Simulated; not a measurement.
# Pd4SnGeTm2, r2SCAN: a self-consistent calculation at fixed positions

Program: an electronic-structure code (development build), plane waves with its own PAW datasets. The cell is a crystal's, with a point defect. It was generated, and needn't be a real material.

## Input

Lengths are in Å, energies in eV and positions fractional. Keys for the starting density, mixing and convergence are left out.

```yaml
crystal:
  lattice:
    - [-6.674579, 3.416982, 3.189827]
    - [3.406465, 0.022835, 3.305343]
    - [3.378316, 3.448049, 0.050984]
  atoms:
    - { symbol: Pd, position: [0.145798, 0.398555, 0.395335] }
    - { symbol: Pd, position: [0.61622, 0.838177, 0.877737] }
    - { symbol: Pd, position: [0.359699, 0.100336, 0.10562] }
    - { symbol: Pd, position: [0.864891, 0.565321, 0.692462] }
    - { symbol: Sn, position: [0.992651, 0.99943, 0.978565] }
    - { symbol: Ge, position: [0.497287, 0.47062, 0.483395] }
    - { symbol: Tm, position: [0.25412, 0.738871, 0.760034] }
    - { symbol: Tm, position: [0.744817, 0.280152, 0.239896] }
kpoints:
  mp_grid: { grid: [3, 5, 5], shift: [0.0, 0.5, 0.0] }
magnetization:
  spin_polarized: false
scf:
  occupations: { method: fermi_dirac }
  lower_state_search: standard
hamiltonian:
  pseudopotentials: { kind: paw }
  xc: r2scan
basis:
  ecutwfc: 500
```

## Result

- Free energy: -64133.7722 eV per cell, -8016.7215 eV per atom (its zero depends on the PAW datasets)
- Energy extrapolated to zero smearing: -64133.4118 eV per cell
- Valence electrons: 146
- k-points at the start of the run: 38
- Spin: not polarised

Electrons near each atom are the smooth valence density's integral over a sphere (radii in Å: Pd 1.40, Sn 1.40, Ge 1.40, Tm 1.40). The spheres may overlap, only waves up to 11 Å⁻¹ are summed, and the values aren't ionic charges.

| Atom | Electrons |
|---|---|
| Pd 1 | 17.34 |
| Pd 2 | 17.34 |
| Pd 3 | 17.30 |
| Pd 4 | 17.38 |
| Sn 5 | 12.31 |
| Ge 6 | 12.81 |
| Tm 7 | 21.00 |
| Tm 8 | 21.00 |

Long-wave Fourier components of the smooth valence density, as its integral over the cell times exp(-iG·r), in electrons:

| h k l | d, Å | Re | Im |
|---|---|---|---|
| 1 0 0 | 7.669 | -3.51 | -2.12 |
| 0 0 1 | 4.107 | 6.41 | 5.94 |
| 1 -1 -1 | 4.093 | 2.81 | -3.59 |
| 0 1 0 | 3.982 | -11.0 | -0.81 |
| 0 1 1 | 3.921 | -11.5 | 6.36 |
| 1 -1 0 | 3.886 | -17.5 | -3.19 |
| 1 0 -1 | 3.840 | -9.83 | -0.34 |
| 2 0 0 | 3.835 | -21.3 | 1.22 |
| 1 0 1 | 3.434 | 3.04 | 7.62 |
| 2 -1 -1 | 3.364 | 1.54 | -0.83 |
| 1 1 0 | 3.263 | 4.19 | -7.91 |
| 2 -1 0 | 3.111 | 1.89 | 0.54 |
| 1 1 1 | 3.095 | 0.47 | -11.0 |
| 2 0 -1 | 3.010 | 3.05 | 3.17 |

This state isn't known to be the ground state.
